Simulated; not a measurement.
# NaRuPd2, a composed functional: a self-consistent calculation at fixed positions

Program: an electronic-structure code (development build), plane waves with its own PAW datasets. The cell is a known structure type with other elements put in, at an estimated volume. It was generated, and needn't be a real material.

## Input

Lengths are in Å, energies in eV and positions fractional. Keys for the starting density, mixing and convergence are left out.

```yaml
crystal:
  lattice:
    - [0.89006299, -3.17392672, 0.0]
    - [0.0, 1.71175891, -2.81707083]
    - [5.21403995, 3.17392672, 0.0]
  atoms:
    - { symbol: Na, position: [0.0, 0.0, 0.0] }
    - { symbol: Ru, position: [0.5, 0.5, 0.5], spin: 2.0 }
    - { symbol: Pd, position: [0.222, 0.778, 0.666], spin: 1.0 }
    - { symbol: Pd, position: [0.778, 0.222, 0.334], spin: 1.0 }
kpoints:
  mp_grid: { grid: [6, 6, 3], shift: [0, 0, 0] }
magnetization:
  spin_polarized: true
scf:
  occupations: { method: fermi_dirac }
hamiltonian:
  pseudopotentials: { kind: paw }
  xc:
    exchange: hjs_pbesol
    correlation: pbesol
    exx: { coeff: 0.212, omega: 0.257 }
basis:
  ecutwfc: 420
```

## Result

- Free energy: -21148.7355 eV per cell, -5287.1839 eV per atom (its zero depends on the PAW datasets)
- Energy extrapolated to zero smearing: -21148.7105 eV per cell
- Valence electrons: 61
- k-points at the start of the run: 34
- Spin: collinear
- Total spin moment of the cell: about 0.8 μB

Electrons near each atom are the smooth valence density's integral over a sphere (radii in Å: Na 1.40, Ru 1.40, Pd 1.40). The spheres may overlap, only waves up to 11 Å⁻¹ are summed, and the values aren't ionic charges. The spin moments are the program's own, from other spheres that don't overlap.

| Atom | Electrons | Spin moment, μB |
|---|---|---|
| Na 1 | 8.64 | 0.00 |
| Ru 2 | 17.55 | 0.46 |
| Pd 3 | 18.69 | 0.15 |
| Pd 4 | 18.69 | 0.15 |

Long-wave Fourier components of the smooth valence density, as its integral over the cell times exp(-iG·r), in electrons:

| h k l | d, Å | Re | Im |
|---|---|---|---|
| 0 0 1 | 5.800 | -21.7 | 0.00 |
| 0 0 2 | 2.900 | 4.78 | 0.00 |
| 1 0 0 | 2.817 | 1.19 | 0.00 |
| 1 -1 -1 | 2.817 | 1.18 | 0.00 |
| 0 1 0 | 2.817 | 1.19 | 0.00 |
| 1 0 -1 | 2.712 | -4.92 | 0.00 |
| 0 1 1 | 2.712 | -4.92 | 0.00 |
| 1 -1 0 | 2.712 | -4.92 | 0.00 |
| 1 0 1 | 2.387 | 27.7 | 0.00 |
| 1 -1 -2 | 2.387 | 27.7 | 0.00 |
| 0 1 -1 | 2.387 | 27.7 | 0.00 |
| 1 0 -2 | 2.207 | 12.1 | 0.00 |
| 0 1 2 | 2.207 | 12.1 | 0.00 |
| 1 -1 1 | 2.207 | 12.1 | 0.00 |

This state isn't known to be the ground state.
